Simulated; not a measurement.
# Cu4Ga4O8, r2SCAN +U: a self-consistent calculation at fixed positions

Program: an electronic-structure code (development build), plane waves with its own PAW datasets. The cell matches entry 4342352 of the Crystallography Open Database, at 0.965 times its volume per atom.

## Input

Lengths are in Å, energies in eV and positions fractional. Keys for the starting density, mixing and convergence are left out.

```yaml
crystal:
  lattice:
    - [5.39605374, 0.0, 0.0]
    - [0.0, 6.53266582, 0.0]
    - [0.0, 0.0, 5.21236195]
  atoms:
    - { symbol: Cu, position: [0.4414, 0.1285, 0.5046] }
    - { symbol: Cu, position: [0.5586, 0.8715, 0.0046] }
    - { symbol: Cu, position: [0.0586, 0.6285, 0.0046] }
    - { symbol: Cu, position: [0.9414, 0.3715, 0.5046] }
    - { symbol: Ga, position: [0.0782, 0.1233, 0.0] }
    - { symbol: Ga, position: [0.9218, 0.8767, 0.5] }
    - { symbol: Ga, position: [0.4218, 0.6233, 0.5] }
    - { symbol: Ga, position: [0.5782, 0.3767, 0.0] }
    - { symbol: O, position: [0.4071, 0.1408, 0.9094] }
    - { symbol: O, position: [0.5929, 0.8592, 0.4094] }
    - { symbol: O, position: [0.0929, 0.6408, 0.4094] }
    - { symbol: O, position: [0.9071, 0.3592, 0.9094] }
    - { symbol: O, position: [0.4418, 0.6002, 0.8488] }
    - { symbol: O, position: [0.5582, 0.3998, 0.3488] }
    - { symbol: O, position: [0.0582, 0.1002, 0.3488] }
    - { symbol: O, position: [0.9418, 0.8998, 0.8488] }
kpoints:
  mp_grid: { grid: [4, 3, 4], shift: [0.0, 0.0, 0.0] }
magnetization:
  spin_polarized: false
scf:
  occupations: { method: fermi_dirac }
hamiltonian:
  pseudopotentials: { kind: paw }
  xc: r2scan
  hubbard:
    projectors: all-electron-ortho-atomic
    sites: [{ species: Cu, l: d, u_eff: 4.53 }]
basis:
  ecutwfc: 500
```

## Result

- Free energy: -46233.9453 eV per cell, -2889.6216 eV per atom (its zero depends on the PAW datasets)
- Energy extrapolated to zero smearing: -46233.9399 eV per cell
- Valence electrons: 176
- k-points at the start of the run: 18
- Spin: not polarised

Electrons near each atom are the smooth valence density's integral over a sphere (radii in Å: Cu 1.40, Ga 1.40, O 0.95). The spheres may overlap, only waves up to 11 Å⁻¹ are summed, and the values aren't ionic charges.

| Atom | Electrons |
|---|---|
| Cu 1 | 18.71 |
| Cu 2 | 18.71 |
| Cu 3 | 18.71 |
| Cu 4 | 18.71 |
| Ga 5 | 13.49 |
| Ga 6 | 13.49 |
| Ga 7 | 13.49 |
| Ga 8 | 13.49 |
| O 9 | 5.80 |
| O 10 | 5.80 |
| O 11 | 5.80 |
| O 12 | 5.80 |
| O 13 | 5.80 |
| O 14 | 5.80 |
| O 15 | 5.80 |
| O 16 | 5.80 |

Eigenvalues of the Hubbard occupation matrices (for one spin):

- Cu 1 3d: 0.98 0.99 0.99 1.00 1.00
- Cu 2 3d: 0.98 0.99 0.99 1.00 1.00
- Cu 3 3d: 0.98 0.99 0.99 1.00 1.00
- Cu 4 3d: 0.98 0.99 0.99 1.00 1.00

Long-wave Fourier components of the smooth valence density, as the integral over the cell of the density times exp(-iG·r), in electrons:

| h k l | d, Å | Re | Im |
|---|---|---|---|
| 1 1 0 | 4.160 | -11.5 | 0.00 |
| 1 -1 0 | 4.160 | -11.5 | 0.00 |
| 0 1 1 | 4.074 | 0.06 | 12.0 |
| 0 1 -1 | 4.074 | -0.06 | 12.0 |
| 0 2 0 | 3.266 | 0.22 | 0.00 |
| 1 1 1 | 3.252 | -0.51 | 0.09 |
| 1 1 -1 | 3.252 | 0.51 | 0.09 |
| 1 -1 1 | 3.252 | -0.51 | 0.09 |
| 1 -1 -1 | 3.252 | 0.51 | 0.09 |
| 1 2 0 | 2.794 | -52.0 | 0.00 |
| 1 -2 0 | 2.794 | 52.0 | 0.00 |
| 2 0 0 | 2.698 | 79.3 | 0.00 |
| 0 0 2 | 2.606 | 89.6 | 27.1 |
| 2 1 0 | 2.494 | 12.2 | 0.00 |

This state isn't known to be the ground state.
